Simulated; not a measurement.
# BaGe10, PBE: a self-consistent calculation at fixed positions

Program: an electronic-structure code (development build), plane waves with its own PAW datasets. The cell is a crystal's, with a point defect. It was generated, and needn't be a real material.

## Input

Lengths are in Å, energies in eV and positions fractional. Keys for the starting density, mixing and convergence are left out.

```yaml
crystal:
  lattice:
    - [-0.015452, 4.776629, -0.04635]
    - [8.109456, -0.026454, 0.060622]
    - [3.997149, 2.440341, -6.82671]
  atoms:
    - { symbol: Ba, position: [0.95294, 0.231179, 0.563584] }
    - { symbol: Ge, position: [0.274659, 0.015864, 0.950014] }
    - { symbol: Ge, position: [0.762384, 0.918792, 0.086561] }
    - { symbol: Ge, position: [0.814745, 0.729056, 0.824208] }
    - { symbol: Ge, position: [0.80643, 0.406529, 0.893557] }
    - { symbol: Ge, position: [0.204615, 0.60321, 0.117692] }
    - { symbol: Ge, position: [0.142557, 0.315344, 0.14372] }
    - { symbol: Ge, position: [0.317679, 0.422496, 0.754389] }
    - { symbol: Ge, position: [0.38464, 0.811793, 0.759067] }
    - { symbol: Ge, position: [0.67988, 0.122437, 0.275243] }
    - { symbol: Ge, position: [0.638153, 0.616149, 0.250638] }
kpoints:
  mp_grid: { grid: [4, 3, 3], shift: [0.0, 0.0, 0.5] }
magnetization:
  spin_polarized: false
scf:
  occupations: { method: fermi_dirac }
  lower_state_search: "off"
hamiltonian:
  pseudopotentials: { kind: paw }
  xc: pbe
basis:
  ecutwfc: 420
```

## Result

- Free energy: -48896.0044 eV per cell, -4445.0913 eV per atom (its zero depends on the PAW datasets)
- Energy extrapolated to zero smearing: -48895.9417 eV per cell
- Valence electrons: 150
- k-points at the start of the run: 19
- Spin: not polarised

Electrons near each atom are the smooth valence density's integral over a sphere (radii in Å: Ba 1.40, Ge 1.40). The spheres may overlap, only waves up to 11 Å⁻¹ are summed, and the values aren't ionic charges.

| Atom | Electrons |
|---|---|
| Ba 1 | 7.39 |
| Ge 2 | 12.88 |
| Ge 3 | 13.22 |
| Ge 4 | 13.07 |
| Ge 5 | 13.04 |
| Ge 6 | 13.19 |
| Ge 7 | 13.16 |
| Ge 8 | 12.83 |
| Ge 9 | 13.06 |
| Ge 10 | 12.83 |
| Ge 11 | 13.10 |

Long-wave Fourier components of the smooth valence density, as its integral over the cell times exp(-iG·r), in electrons:

| h k l | d, Å | Re | Im |
|---|---|---|---|
| 0 1 0 | 7.019 | -9.65 | 4.27 |
| 0 1 1 | 6.929 | -10.8 | 7.05 |
| 0 0 1 | 6.832 | 48.3 | 1.16 |
| 1 0 1 | 4.536 | 21.7 | -6.73 |
| 1 0 0 | 4.482 | -2.22 | 4.22 |
| 1 -1 0 | 4.127 | 0.85 | 21.9 |
| 1 1 1 | 4.104 | 2.32 | -0.35 |
| 0 2 1 | 4.054 | -21.8 | 5.66 |
| 0 1 -1 | 3.996 | 9.43 | 12.8 |
| 0 1 2 | 3.947 | 16.3 | -9.05 |
| 1 -1 1 | 3.570 | 18.0 | -4.26 |
| 1 1 2 | 3.532 | 24.5 | -5.78 |
| 0 2 0 | 3.509 | 1.05 | 5.50 |
| 1 1 0 | 3.504 | -13.4 | -4.95 |

This state isn't known to be the ground state.
